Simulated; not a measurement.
# Rb2Sc2S4, a composed functional: a self-consistent calculation at fixed positions

Program: an electronic-structure code (development build), plane waves with its own PAW datasets. The cell is strained, with displaced atoms. It was generated, and needn't be a real material.

## Input

Lengths are in Å, energies in eV and positions fractional. Keys for the starting density, mixing and convergence are left out.

```yaml
crystal:
  lattice:
    - [5.642099, 3.229906, 0.074267]
    - [-1.901708, 3.266294, -0.019872]
    - [0.103319, -2.163122, 7.470386]
  atoms:
    - { symbol: Rb, position: [0.987739, 0.984985, 0.998452] }
    - { symbol: Rb, position: [0.493203, 0.514846, 0.995227] }
    - { symbol: Sc, position: [0.250347, 0.750308, 0.493875] }
    - { symbol: Sc, position: [0.751595, 0.245592, 0.508552] }
    - { symbol: S, position: [0.123895, 0.3293, 0.687897] }
    - { symbol: S, position: [0.618627, 0.854194, 0.676367] }
    - { symbol: S, position: [0.378097, 0.155496, 0.320562] }
    - { symbol: S, position: [0.88522, 0.670571, 0.329748] }
kpoints:
  mp_grid: { grid: [3, 5, 3], shift: [0.0, 0.5, 0.5] }
magnetization:
  spin_polarized: false
scf:
  occupations: { method: fermi_dirac }
  lower_state_search: "off"
hamiltonian:
  pseudopotentials: { kind: paw }
  xc: { exchange: { b88: 0.12, rpw86: 0.88 }, correlation: pbesol }
basis:
  ecutwfc: 420
```

## Result

- Free energy: -14615.9473 eV per cell, -1826.9934 eV per atom (its zero depends on the PAW datasets)
- Energy extrapolated to zero smearing: -14615.9473 eV per cell
- Valence electrons: 64
- k-points at the start of the run: 23
- Spin: not polarised

Electrons near each atom are the smooth valence density's integral over a sphere (radii in Å: Rb 1.40, Sc 1.40, S 1.32). The spheres may overlap, only waves up to 11 Å⁻¹ are summed, and the values aren't ionic charges.

| Atom | Electrons |
|---|---|
| Rb 1 | 7.50 |
| Rb 2 | 7.50 |
| Sc 3 | 9.67 |
| Sc 4 | 9.67 |
| S 5 | 5.46 |
| S 6 | 5.51 |
| S 7 | 5.48 |
| S 8 | 5.48 |

Long-wave Fourier components of the smooth valence density, as its integral over the cell times exp(-iG·r), in electrons:

| h k l | d, Å | Re | Im |
|---|---|---|---|
| 0 0 1 | 7.471 | -13.5 | 0.67 |
| 1 0 0 | 6.453 | 0.12 | -0.06 |
| 1 0 -1 | 5.207 | 0.75 | 0.12 |
| 1 0 1 | 4.614 | -0.82 | -0.17 |
| 0 0 2 | 3.736 | 15.9 | 0.62 |
| 0 1 -1 | 3.673 | -1.71 | 0.68 |
| 0 1 0 | 3.655 | 1.00 | 0.85 |
| 1 0 -2 | 3.418 | -1.39 | 0.39 |
| 1 -1 0 | 3.233 | -1.87 | 0.79 |
| 2 0 0 | 3.227 | -3.45 | 1.23 |
| 1 1 -1 | 3.222 | -1.88 | 0.15 |
| 1 -1 1 | 3.163 | 10.5 | 0.56 |
| 1 1 0 | 3.130 | 10.5 | 0.90 |
| 2 0 -1 | 3.103 | 10.9 | 0.76 |

This state isn't known to be the ground state.
